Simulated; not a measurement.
# Yb2Cr2O8, r2SCAN +U: a self-consistent calculation at fixed positions

Program: an electronic-structure code (development build), plane waves with its own PAW datasets. The cell matches entry 1008141 of the Crystallography Open Database, at 1.012 times its volume per atom.

## Input

Lengths are in Å, energies in eV and positions fractional. Keys for the starting density, mixing and convergence are left out.

```yaml
crystal:
  lattice:
    - [-3.543677, 3.543677, 3.120926]
    - [3.543677, -3.543677, 3.120926]
    - [3.543677, 3.543677, -3.120926]
  atoms:
    - { symbol: Yb, position: [0.0, 0.0, 0.0] }
    - { symbol: Yb, position: [0.75, 0.25, 0.5] }
    - { symbol: Cr, position: [0.5, 0.5, 0.0] }
    - { symbol: Cr, position: [0.25, 0.75, 0.5] }
    - { symbol: O, position: [0.514, 0.332, 0.182] }
    - { symbol: O, position: [0.082, 0.4, 0.318] }
    - { symbol: O, position: [0.15, 0.332, 0.818] }
    - { symbol: O, position: [0.082, 0.764, 0.682] }
    - { symbol: O, position: [0.236, 0.918, 0.318] }
    - { symbol: O, position: [0.668, 0.486, 0.818] }
    - { symbol: O, position: [0.6, 0.918, 0.682] }
    - { symbol: O, position: [0.668, 0.85, 0.182] }
kpoints:
  mp_grid: { grid: [4, 4, 4], shift: [0.5, 0.5, 0.5] }
magnetization:
  spin_polarized: false
scf:
  occupations: { method: gaussian, width: 0.1293 }
hamiltonian:
  pseudopotentials: { kind: paw }
  xc: r2scan
  hubbard:
    projectors: all-electron-ortho-atomic
    sites:
      - { species: Cr, l: d, u_eff: 5.43 }
      - { species: Yb, l: f, u_eff: 2.32 }
basis:
  ecutwfc: 500
```

## Result

- Free energy: -38922.4008 eV per cell, -3243.5334 eV per atom (its zero depends on the PAW datasets)
- Energy extrapolated to zero smearing: -38922.3794 eV per cell
- Valence electrons: 124
- k-points at the start of the run: 11
- Spin: not polarised

Electrons near each atom are the smooth valence density's integral over a sphere (radii in Å: Yb 1.40, Cr 1.40, O 0.95). The spheres may overlap, only waves up to 11 Å⁻¹ are summed, and the values aren't ionic charges.

| Atom | Electrons |
|---|---|
| Yb 1 | 22.12 |
| Yb 2 | 22.12 |
| Cr 3 | 16.60 |
| Cr 4 | 16.60 |
| O 5 | 5.77 |
| O 6 | 5.77 |
| O 7 | 5.77 |
| O 8 | 5.77 |
| O 9 | 5.77 |
| O 10 | 5.77 |
| O 11 | 5.77 |
| O 12 | 5.77 |

Eigenvalues of the Hubbard occupation matrices (for one spin):

- Yb 1 4f: 0.93 0.97 0.97 0.97 0.98 0.99 0.99
- Yb 2 4f: 0.93 0.97 0.97 0.97 0.98 0.99 0.99
- Cr 3 3d: 0.40 0.41 0.42 0.42 0.50
- Cr 4 3d: 0.40 0.41 0.42 0.42 0.50

Long-wave Fourier components of the smooth valence density, as its integral over the cell times exp(-iG·r), in electrons:

| h k l | d, Å | Re | Im |
|---|---|---|---|
| 0 1 0 | 4.684 | 6.60 | -6.60 |
| 0 1 -1 | 4.684 | 6.60 | 6.60 |
| 1 0 0 | 4.684 | 6.60 | 6.60 |
| 1 0 -1 | 4.684 | 6.60 | -6.60 |
| 1 -1 1 | 3.544 | 62.6 | 0.00 |
| 1 -1 -1 | 3.544 | 62.6 | 0.00 |
| 2 -1 -1 | 2.826 | 0.12 | 0.12 |
| 0 1 1 | 2.826 | 0.12 | 0.12 |
| 0 1 -2 | 2.826 | 0.12 | -0.12 |
| 1 0 1 | 2.826 | 0.12 | -0.12 |
| 1 0 -2 | 2.826 | 0.12 | 0.12 |
| 1 -2 0 | 2.826 | 0.12 | -0.12 |
| 1 -2 1 | 2.826 | 0.12 | 0.12 |
| 2 -1 0 | 2.826 | 0.12 | -0.12 |

This state isn't known to be the ground state.
